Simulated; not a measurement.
# Au4Sr6Rb, PBE: a self-consistent calculation at fixed positions

Program: an electronic-structure code (development build), plane waves with its own PAW datasets. The cell is a known structure type with other elements put in, at an estimated volume. It was generated, and needn't be a real material.

## Input

Lengths are in Å, energies in eV and positions fractional. Keys for the starting density, mixing and convergence are left out.

```yaml
crystal:
  lattice:
    - [8.488339, 0.0, 0.0]
    - [-4.244169, 7.351121, 0.0]
    - [0.0, 0.0, 4.713094]
  atoms:
    - { symbol: Au, position: [0.3333, 0.6667, 0.0] }
    - { symbol: Au, position: [0.79309, 0.20691, 0.5] }
    - { symbol: Au, position: [0.41382, 0.20691, 0.5] }
    - { symbol: Au, position: [0.79309, 0.58618, 0.5] }
    - { symbol: Sr, position: [0.1965, 0.8035, 0.5] }
    - { symbol: Sr, position: [0.607, 0.8035, 0.5] }
    - { symbol: Sr, position: [0.1965, 0.393, 0.5] }
    - { symbol: Sr, position: [0.53468, 0.46532, 0.0] }
    - { symbol: Sr, position: [0.93064, 0.46532, 0.0] }
    - { symbol: Sr, position: [0.53468, 0.06936, 0.0] }
    - { symbol: Rb, position: [0.0, 0.0, 0.0] }
kpoints:
  mp_grid: { grid: [3, 3, 4], shift: [0.0, 0.0, 0.5] }
magnetization:
  spin_polarized: false
scf:
  occupations: { method: fermi_dirac, width: 0.046 }
  lower_state_search: "off"
hamiltonian:
  pseudopotentials: { kind: paw }
  xc: pbe
basis:
  ecutwfc: 420
```

## Result

- Free energy: -77131.8012 eV per cell, -7011.9819 eV per atom (its zero depends on the PAW datasets)
- Energy extrapolated to zero smearing: -77131.7592 eV per cell
- Valence electrons: 145
- k-points at the start of the run: 8
- Spin: not polarised

Electrons near each atom are the smooth valence density's integral over a sphere (radii in Å: Au 1.40, Sr 1.40, Rb 1.40). The spheres may overlap, only waves up to 11 Å⁻¹ are summed, and the values aren't ionic charges.

| Atom | Electrons |
|---|---|
| Au 1 | 18.03 |
| Au 2 | 17.94 |
| Au 3 | 17.94 |
| Au 4 | 17.94 |
| Sr 5 | 8.21 |
| Sr 6 | 8.21 |
| Sr 7 | 8.21 |
| Sr 8 | 8.24 |
| Sr 9 | 8.24 |
| Sr 10 | 8.24 |
| Rb 11 | 7.49 |

Long-wave Fourier components of the smooth valence density, as its integral over the cell times exp(-iG·r), in electrons:

| h k l | d, Å | Re | Im |
|---|---|---|---|
| 0 1 0 | 7.351 | -16.7 | -6.02 |
| 1 0 0 | 7.351 | -16.7 | 6.02 |
| 1 -1 0 | 7.351 | -16.7 | -6.03 |
| 0 0 1 | 4.713 | -24.8 | 0.00 |
| 1 1 0 | 4.244 | 5.66 | 0.00 |
| 1 -2 0 | 4.244 | 5.66 | 0.01 |
| 2 -1 0 | 4.244 | 5.66 | 0.01 |
| 0 1 1 | 3.968 | -2.70 | 19.7 |
| 0 1 -1 | 3.968 | -2.70 | 19.7 |
| 1 0 1 | 3.968 | -2.70 | -19.7 |
| 1 0 -1 | 3.968 | -2.70 | -19.7 |
| 1 -1 1 | 3.968 | -2.71 | 19.7 |
| 1 -1 -1 | 3.968 | -2.71 | 19.7 |
| 0 2 0 | 3.676 | -12.4 | -25.1 |

This state isn't known to be the ground state.
